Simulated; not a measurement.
# NEu, revPBE0: a self-consistent calculation at fixed positions

Program: an electronic-structure code (development build), plane waves with its own PAW datasets. The cell is a known structure type with other elements put in, at an estimated volume. It was generated, and needn't be a real material.

## Input

Lengths are in Å, energies in eV and positions fractional. Keys for the starting density, mixing and convergence are left out.

```yaml
crystal:
  lattice:
    - [0.0, 2.662075, 2.662075]
    - [2.662075, 0.0, 2.662075]
    - [2.662075, 2.662075, 0.0]
  atoms:
    - { symbol: "N", position: [0.5, 0.5, 0.5] }
    - { symbol: Eu, position: [0.0, 0.0, 0.0], spin: 7.0 }
kpoints:
  mp_grid: { grid: [6, 6, 6], shift: [0, 0, 0] }
magnetization:
  spin_polarized: true
scf:
  occupations: { method: fermi_dirac, width: 0.0416 }
hamiltonian:
  pseudopotentials: { kind: paw }
  xc: revpbe0
basis:
  ecutwfc: 420
```

## Result

- Free energy: -9158.9462 eV per cell, -4579.4731 eV per atom (its zero depends on the PAW datasets)
- Energy extrapolated to zero smearing: -9158.9462 eV per cell
- Valence electrons: 22
- k-points at the start of the run: 16
- Spin: collinear
- Total spin moment of the cell: about 6.0 μB

Electrons near each atom are the smooth valence density's integral over a sphere (radii in Å: N 1.02, Eu 1.40). The spheres may overlap, only waves up to 11 Å⁻¹ are summed, and the values aren't ionic charges. The spin moments are the program's own, from other spheres that don't overlap.

| Atom | Electrons | Spin moment, μB |
|---|---|---|
| N 1 | 4.68 | -0.18 |
| Eu 2 | 14.50 | 6.04 |

Long-wave Fourier components of the smooth valence density, as its integral over the cell times exp(-iG·r), in electrons:

| h k l | d, Å | Re | Im |
|---|---|---|---|
| 0 1 0 | 3.074 | 6.11 | 0.00 |
| 1 0 0 | 3.074 | 6.11 | 0.00 |
| 0 0 1 | 3.074 | 6.09 | 0.00 |
| 1 1 1 | 3.074 | 6.11 | 0.00 |
| 0 1 1 | 2.662 | 11.6 | 0.00 |
| 1 0 1 | 2.662 | 11.6 | 0.00 |
| 1 1 0 | 2.662 | 11.6 | 0.00 |
| 1 2 1 | 1.882 | 6.95 | 0.00 |
| 1 -1 0 | 1.882 | 6.95 | 0.00 |
| 2 1 1 | 1.882 | 6.95 | 0.00 |
| 0 1 -1 | 1.882 | 6.97 | 0.00 |
| 1 0 -1 | 1.882 | 6.97 | 0.00 |
| 1 1 2 | 1.882 | 6.97 | 0.00 |
| 0 2 1 | 1.605 | 2.66 | 0.00 |

This state isn't known to be the ground state.
